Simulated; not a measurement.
# SbMn2Na3O6, PBE: a self-consistent calculation at fixed positions

Program: an electronic-structure code (development build), plane waves with its own PAW datasets. The cell matches entry 7700060 of the Crystallography Open Database, at 1.038 times its volume per atom.

## Input

Lengths are in Å, energies in eV and positions fractional. Keys for the starting density, mixing and convergence are left out.

```yaml
crystal:
  lattice:
    - [2.778846, 4.800625, 0.0]
    - [2.778846, -4.800625, 0.0]
    - [1.880859, 0.0, -5.466945]
  atoms:
    - { symbol: Sb, position: [0.0, 0.0, 0.0] }
    - { symbol: Mn, position: [0.6664, 0.3336, 0.0] }
    - { symbol: Mn, position: [0.3336, 0.6664, 0.0] }
    - { symbol: Na, position: [0.5, 0.5, 0.5] }
    - { symbol: Na, position: [0.8328, 0.1672, 0.5] }
    - { symbol: Na, position: [0.1672, 0.8328, 0.5] }
    - { symbol: O, position: [0.6316, 0.943, 0.2094] }
    - { symbol: O, position: [0.057, 0.3684, 0.7906] }
    - { symbol: O, position: [0.3684, 0.057, 0.7906] }
    - { symbol: O, position: [0.943, 0.6316, 0.2094] }
    - { symbol: O, position: [0.7579, 0.7579, 0.8039] }
    - { symbol: O, position: [0.2421, 0.2421, 0.1961] }
kpoints:
  mp_grid: { grid: [4, 4, 4], shift: [0.5, 0.5, 0.0] }
magnetization:
  spin_polarized: false
scf:
  occupations: { method: fermi_dirac }
  lower_state_search: "off"
hamiltonian:
  pseudopotentials: { kind: paw }
  xc: pbe
basis:
  ecutwfc: 420
```

## Result

- Free energy: -22145.4722 eV per cell, -1845.4560 eV per atom (its zero depends on the PAW datasets)
- Energy extrapolated to zero smearing: -22145.2886 eV per cell
- Valence electrons: 108
- k-points at the start of the run: 22
- Spin: not polarised

Electrons near each atom are the smooth valence density's integral over a sphere (radii in Å: Sb 1.40, Mn 1.40, Na 1.40, O 0.95). The spheres may overlap, only waves up to 11 Å⁻¹ are summed, and the values aren't ionic charges.

| Atom | Electrons |
|---|---|
| Sb 1 | 13.76 |
| Mn 2 | 14.26 |
| Mn 3 | 14.26 |
| Na 4 | 8.38 |
| Na 5 | 8.41 |
| Na 6 | 8.41 |
| O 7 | 5.65 |
| O 8 | 5.65 |
| O 9 | 5.65 |
| O 10 | 5.65 |
| O 11 | 5.67 |
| O 12 | 5.67 |

Long-wave Fourier components of the smooth valence density, as its integral over the cell times exp(-iG·r), in electrons:

| h k l | d, Å | Re | Im |
|---|---|---|---|
| 0 0 1 | 5.467 | 24.0 | 0.00 |
| 1 -1 0 | 4.801 | 1.52 | 0.00 |
| 0 1 0 | 4.610 | 2.07 | 0.00 |
| 1 0 0 | 4.610 | 2.07 | 0.00 |
| 1 0 1 | 4.157 | 0.68 | 0.00 |
| 0 1 1 | 4.157 | 0.68 | 0.00 |
| 1 -1 1 | 3.607 | 0.09 | 0.00 |
| 1 -1 -1 | 3.607 | 0.09 | 0.00 |
| 0 1 -1 | 3.114 | -1.86 | 0.00 |
| 1 0 -1 | 3.114 | -1.86 | 0.00 |
| 1 1 1 | 2.742 | 8.52 | 0.00 |
| 0 0 2 | 2.733 | 25.4 | 0.00 |
| 1 -2 0 | 2.733 | 5.07 | 0.00 |
| 2 -1 0 | 2.733 | 5.07 | 0.00 |

This state isn't known to be the ground state.
